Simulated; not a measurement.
# NbCrF6, revPBE +U with spin-orbit coupling: a self-consistent calculation at fixed positions

Program: an electronic-structure code (development build), plane waves with its own PAW datasets. The cell is strained, with displaced atoms. It was generated, and needn't be a real material.

## Input

Lengths are in Å, energies in eV and positions fractional. Keys for the starting density, mixing and convergence are left out.

```yaml
crystal:
  lattice:
    - [-0.046202, 5.613747, 0.065302]
    - [5.483396, -0.046202, 0.124378]
    - [2.623712, 2.733956, -4.098609]
  atoms:
    - { symbol: Nb, position: [0.998453, 0.000731, 0.008553], spin: 1, spin_axis: [-0.89201, -0.17267, 0.41773] }
    - { symbol: Cr, position: [0.499933, 0.505387, 0.001174], spin: 3, spin_axis: [-0.89201, -0.17267, 0.41773] }
    - { symbol: F, position: [0.247117, 0.245343, 0.999845] }
    - { symbol: F, position: [0.244084, 0.754923, 0.002814] }
    - { symbol: F, position: [0.759078, 0.75535, 0.006381] }
    - { symbol: F, position: [0.7494, 0.240706, 0.000705] }
    - { symbol: F, position: [0.208673, 0.206303, 0.574999] }
    - { symbol: F, position: [0.79424, 0.78532, 0.432979] }
kpoints:
  mp_grid: { grid: [4, 4, 4], shift: [0.5, 0.5, 0.0] }
magnetization:
  noncollinear: true
  spin_orbit: true
scf:
  occupations: { method: cold, width: 0.0697 }
hamiltonian:
  pseudopotentials: { kind: paw_fr }
  xc: revpbe
  hubbard:
    projectors: all-electron-ortho-atomic
    sites: [{ species: Nb, l: d, u_eff: 0.81 }]
basis:
  ecutwfc: 420
```

## Result

- Free energy: -12801.7923 eV per cell, -1600.2240 eV per atom (its zero depends on the PAW datasets)
- Energy extrapolated to zero smearing: -12801.7916 eV per cell
- Valence electrons: 69
- k-points at the start of the run: 64
- Spin: spinor wavefunctions
- Total spin moment of the cell: about (-1.9, -0.5, 2.5) μB

Electrons near each atom are the smooth valence density's integral over a sphere (radii in Å: Nb 1.40, Cr 1.40, F 0.96). The spheres may overlap, only waves up to 11 Å⁻¹ are summed, and the values aren't ionic charges. The spin moments are the program's own, under a smooth weight round each atom that overlaps its neighbours', so an atom can show some of a neighbour's spin and they needn't add up to the total.

| Atom | Electrons | Spin moment (x, y, z), μB |
|---|---|---|
| Nb 1 | 12.93 | 0.30, 0.08, -0.40 |
| Cr 2 | 13.28 | -2.03, -0.52, 2.66 |
| F 3 | 6.82 | -0.04, -0.01, 0.04 |
| F 4 | 6.80 | -0.05, -0.01, 0.06 |
| F 5 | 6.82 | -0.04, -0.01, 0.05 |
| F 6 | 6.79 | -0.03, -0.01, 0.04 |
| F 7 | 6.81 | -0.03, -0.01, 0.04 |
| F 8 | 6.84 | -0.03, -0.01, 0.04 |

Eigenvalues of the Hubbard occupation matrices (spin and orbital together):

- Nb 1 4d: 0.18 0.22 0.22 0.22 0.23 0.26 0.26 0.28 0.29 0.85

Long-wave Fourier components of the smooth valence density, as its integral over the cell times exp(-iG·r), in electrons:

| h k l | d, Å | Re | Im |
|---|---|---|---|
| 1 0 0 | 4.715 | 2.01 | 0.03 |
| 0 1 0 | 4.684 | 2.02 | 0.42 |
| 1 0 1 | 4.612 | 0.99 | -0.41 |
| 0 1 1 | 4.492 | 1.64 | -0.05 |
| 0 0 1 | 4.189 | 33.4 | -0.64 |
| 1 -1 0 | 3.955 | 31.3 | -0.24 |
| 1 1 1 | 3.886 | 31.1 | -0.14 |
| 1 1 0 | 2.921 | 6.33 | 0.16 |
| 1 -1 1 | 2.899 | 5.82 | 0.24 |
| 1 -1 -1 | 2.853 | 5.88 | 0.75 |
| 2 0 1 | 2.806 | 4.65 | -0.43 |
| 1 1 2 | 2.782 | 5.34 | 0.02 |
| 0 2 1 | 2.739 | 4.51 | -0.69 |
| 0 1 -1 | 2.535 | -8.61 | 0.19 |

This state isn't known to be the ground state.
